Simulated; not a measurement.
# Sr2Ge2O6, a composed functional: a self-consistent calculation at fixed positions

Program: an electronic-structure code (development build), plane waves with its own PAW datasets. The cell is strained, with displaced atoms. It was generated, and needn't be a real material.

## Input

Lengths are in Å, energies in eV and positions fractional. Keys for the starting density, mixing and convergence are left out.

```yaml
crystal:
  lattice:
    - [3.804454, 0.055519, -3.693131]
    - [0.06828, 3.855172, 0.012761]
    - [3.92795, 0.081041, 3.816627]
  atoms:
    - { symbol: Sr, position: [0.999817, 0.017328, 0.98706] }
    - { symbol: Sr, position: [0.490216, 0.991276, 0.502745] }
    - { symbol: Ge, position: [0.983361, 0.51676, 0.529699] }
    - { symbol: Ge, position: [0.500927, 0.480842, 0.989873] }
    - { symbol: O, position: [0.248466, 0.511722, 0.764183] }
    - { symbol: O, position: [0.734328, 0.466046, 0.246403] }
    - { symbol: O, position: [0.992294, 0.030868, 0.521191] }
    - { symbol: O, position: [0.483659, 0.033582, 0.964235] }
    - { symbol: O, position: [0.248685, 0.509996, 0.246222] }
    - { symbol: O, position: [0.747696, 0.486428, 0.762056] }
kpoints:
  mp_grid: { grid: [4, 5, 4], shift: [0.5, 0.5, 0.5] }
magnetization:
  spin_polarized: false
scf:
  occupations: { method: fermi_dirac }
  lower_state_search: "off"
hamiltonian:
  pseudopotentials: { kind: paw }
  xc: { exchange: rpbe, correlation: lda }
basis:
  ecutwfc: 420
```

## Result

- Free energy: -19326.7619 eV per cell, -1932.6762 eV per atom (its zero depends on the PAW datasets)
- Energy extrapolated to zero smearing: -19326.7614 eV per cell
- Valence electrons: 84
- k-points at the start of the run: 40
- Spin: not polarised

Electrons near each atom are the smooth valence density's integral over a sphere (radii in Å: Sr 1.40, Ge 1.40, O 0.95). The spheres may overlap, only waves up to 11 Å⁻¹ are summed, and the values aren't ionic charges.

| Atom | Electrons |
|---|---|
| Sr 1 | 8.16 |
| Sr 2 | 8.12 |
| Ge 3 | 14.11 |
| Ge 4 | 14.82 |
| O 5 | 5.87 |
| O 6 | 5.78 |
| O 7 | 5.82 |
| O 8 | 5.89 |
| O 9 | 5.78 |
| O 10 | 5.96 |

Long-wave Fourier components of the smooth valence density, as its integral over the cell times exp(-iG·r), in electrons:

| h k l | d, Å | Re | Im |
|---|---|---|---|
| 0 0 1 | 5.473 | 1.30 | 5.62 |
| 1 0 0 | 5.299 | -0.58 | 0.47 |
| 1 0 1 | 3.863 | -19.3 | 0.17 |
| 0 1 0 | 3.853 | -19.5 | -3.42 |
| 1 0 -1 | 3.753 | -18.9 | -3.11 |
| 0 1 1 | 3.195 | -1.63 | -3.36 |
| 1 1 0 | 3.147 | 2.41 | 0.10 |
| 0 1 -1 | 3.108 | -0.84 | -2.77 |
| 1 -1 0 | 3.087 | -1.43 | -3.02 |
| 1 1 1 | 2.777 | 18.0 | 0.11 |
| 0 0 2 | 2.736 | 16.5 | 0.14 |
| 1 -1 -1 | 2.697 | 16.8 | -0.05 |
| 1 -1 1 | 2.681 | 17.9 | -2.10 |
| 1 1 -1 | 2.681 | 17.2 | 4.24 |

This state isn't known to be the ground state.
